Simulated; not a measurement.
# O8As4P3, r2SCAN: a self-consistent calculation at fixed positions

Program: an electronic-structure code (development build), plane waves with its own PAW datasets. The cell is a crystal's, with a point defect. It was generated, and needn't be a real material.

## Input

Lengths are in Å, energies in eV and positions fractional. Keys for the starting density, mixing and convergence are left out.

```yaml
crystal:
  lattice:
    - [6.484195, 0.004469, 0.012865]
    - [0.004747, 6.963262, 0.009905]
    - [0.00954, 0.006914, 4.804139]
  atoms:
    - { symbol: O, position: [0.25223, 0.05227, 0.244248] }
    - { symbol: O, position: [0.718585, 0.965824, 0.75256] }
    - { symbol: O, position: [0.258507, 0.447885, 0.755298] }
    - { symbol: O, position: [0.735266, 0.5462, 0.251444] }
    - { symbol: As, position: [0.139191, 0.861674, 0.249679] }
    - { symbol: As, position: [0.845695, 0.142758, 0.74155] }
    - { symbol: As, position: [0.146433, 0.644609, 0.738355] }
    - { symbol: As, position: [0.855208, 0.356719, 0.244986] }
    - { symbol: P, position: [0.360122, 0.403301, 0.247971] }
    - { symbol: P, position: [0.624158, 0.596767, 0.764561] }
    - { symbol: P, position: [0.633211, 0.893451, 0.223943] }
    - { symbol: O, position: [0.270781, 0.748824, 0.000868] }
    - { symbol: O, position: [0.731094, 0.244447, 0.502696] }
    - { symbol: O, position: [0.720918, 0.240189, 0.017889] }
    - { symbol: O, position: [0.282978, 0.760814, 0.487324] }
kpoints:
  mp_grid: { grid: [3, 3, 4], shift: [0.0, 0.5, 0.0] }
magnetization:
  spin_polarized: false
scf:
  occupations: { method: fermi_dirac }
hamiltonian:
  pseudopotentials: { kind: paw }
  xc: r2scan
basis:
  ecutwfc: 500
```

## Result

- Free energy: -26257.6420 eV per cell, -1750.5095 eV per atom (its zero depends on the PAW datasets)
- Energy extrapolated to zero smearing: -26257.4995 eV per cell
- Valence electrons: 123
- k-points at the start of the run: 19
- Spin: not polarised

Electrons near each atom are the smooth valence density's integral over a sphere (radii in Å: O 0.95, As 1.40, P 1.39). The spheres may overlap, only waves up to 11 Å⁻¹ are summed, and the values aren't ionic charges.

| Atom | Electrons |
|---|---|
| O 1 | 5.96 |
| O 2 | 6.06 |
| O 3 | 5.89 |
| O 4 | 5.96 |
| As 5 | 17.26 |
| As 6 | 17.82 |
| As 7 | 16.83 |
| As 8 | 17.23 |
| P 9 | 3.64 |
| P 10 | 3.77 |
| P 11 | 3.66 |
| O 12 | 6.06 |
| O 13 | 6.22 |
| O 14 | 6.08 |
| O 15 | 6.05 |

Long-wave Fourier components of the smooth valence density, as its integral over the cell times exp(-iG·r), in electrons:

| h k l | d, Å | Re | Im |
|---|---|---|---|
| 0 1 0 | 6.963 | -1.87 | 1.42 |
| 1 0 0 | 6.484 | 19.1 | 3.19 |
| 0 0 1 | 4.804 | 0.11 | -3.96 |
| 1 1 0 | 4.749 | 42.5 | 0.94 |
| 1 -1 0 | 4.742 | -39.6 | 3.70 |
| 0 1 1 | 3.960 | -1.39 | -2.00 |
| 0 1 -1 | 3.949 | 1.19 | 1.84 |
| 1 0 1 | 3.867 | -2.95 | 0.28 |
| 1 0 -1 | 3.853 | 0.81 | 0.49 |
| 0 2 0 | 3.482 | -10.5 | 1.08 |
| 1 1 1 | 3.385 | -36.0 | 0.66 |
| 1 -1 1 | 3.377 | -35.1 | -1.82 |
| 1 -1 -1 | 3.373 | 37.0 | 1.27 |
| 1 1 -1 | 3.369 | 34.0 | -0.83 |

This state isn't known to be the ground state.
